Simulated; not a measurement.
# Au8Ir8, r2SCAN: a self-consistent calculation at fixed positions

Program: an electronic-structure code (development build), plane waves with its own PAW datasets. The cell is a slab in vacuum. It was generated, and needn't be a real material.

## Input

Lengths are in Å, energies in eV and positions fractional. Keys for the starting density, mixing and convergence are left out.

```yaml
crystal:
  lattice:
    - [3.668412, 0.0, 0.0]
    - [-1.875362, 3.163457, 0.0]
    - [0.0, 0.0, 28.983858]
  atoms:
    - { symbol: Au, position: [0.314349, 0.656144, 0.021404] }
    - { symbol: Au, position: [0.280085, 0.661448, 0.198464] }
    - { symbol: Au, position: [0.253953, 0.640412, 0.373249] }
    - { symbol: Au, position: [0.2087, 0.63875, 0.546997] }
    - { symbol: Au, position: [0.62746, 0.330496, 0.109869] }
    - { symbol: Au, position: [0.61185, 0.325197, 0.285775] }
    - { symbol: Au, position: [0.553669, 0.29942, 0.462156] }
    - { symbol: Au, position: [0.549848, 0.324935, 0.634815] }
    - { symbol: Ir, position: [0.967967, 0.994544, 0.153179] }
    - { symbol: Ir, position: [0.935767, 0.986075, 0.327716] }
    - { symbol: Ir, position: [0.890349, 0.968633, 0.504431] }
    - { symbol: Ir, position: [0.83145, 0.963996, 0.68166] }
    - { symbol: Ir, position: [0.986382, 0.013068, 0.063601] }
    - { symbol: Ir, position: [0.950239, 0.988849, 0.24049] }
    - { symbol: Ir, position: [0.875084, 0.964359, 0.416347] }
    - { symbol: Ir, position: [0.880156, 0.989738, 0.589592] }
kpoints:
  mp_grid: { grid: [6, 6, 1], shift: [0.5, 0.5, 0.0] }
magnetization:
  spin_polarized: false
scf:
  occupations: { method: fermi_dirac }
  lower_state_search: "off"
hamiltonian:
  pseudopotentials: { kind: paw }
  xc: r2scan
basis:
  ecutwfc: 500
```

## Result

- Free energy: -200871.4288 eV per cell, -12554.4643 eV per atom (its zero depends on the PAW datasets)
- Energy extrapolated to zero smearing: -200871.1833 eV per cell
- Valence electrons: 288
- k-points at the start of the run: 18
- Spin: not polarised

Electrons near each atom are the smooth valence density's integral over a sphere (radii in Å: Au 1.40, Ir 1.40). The spheres may overlap, only waves up to 11 Å⁻¹ are summed, and the values aren't ionic charges.

| Atom | Electrons |
|---|---|
| Au 1 | 18.11 |
| Au 2 | 18.61 |
| Au 3 | 18.60 |
| Au 4 | 18.68 |
| Au 5 | 18.55 |
| Au 6 | 18.61 |
| Au 7 | 18.60 |
| Au 8 | 18.45 |
| Ir 9 | 16.70 |
| Ir 10 | 16.76 |
| Ir 11 | 16.87 |
| Ir 12 | 15.91 |
| Ir 13 | 16.54 |
| Ir 14 | 16.78 |
| Ir 15 | 16.74 |
| Ir 16 | 16.71 |

Long-wave Fourier components of the smooth valence density, as its integral over the cell times exp(-iG·r), in electrons:

| h k l | d, Å | Re | Im |
|---|---|---|---|
| 0 0 1 | 28.984 | -61.6 | -85.0 |
| 0 0 2 | 14.492 | 20.3 | -57.7 |
| 0 0 3 | 9.661 | 12.1 | -3.37 |
| 0 0 4 | 7.246 | -10.6 | -11.8 |
| 0 0 5 | 5.797 | -0.17 | -22.8 |
| 0 0 6 | 4.831 | 10.9 | -9.40 |
| 0 0 7 | 4.141 | -2.97 | -1.97 |
| 0 0 8 | 3.623 | -2.95 | -12.9 |
| 0 0 9 | 3.220 | 6.56 | -8.59 |
| 1 -1 0 | 3.191 | 33.6 | 18.2 |
| 1 -1 1 | 3.172 | -10.7 | -7.40 |
| 1 -1 -1 | 3.172 | -11.0 | 4.01 |
| 0 1 0 | 3.163 | 33.3 | 3.81 |
| 1 0 0 | 3.156 | 23.2 | 17.8 |

This state isn't known to be the ground state.
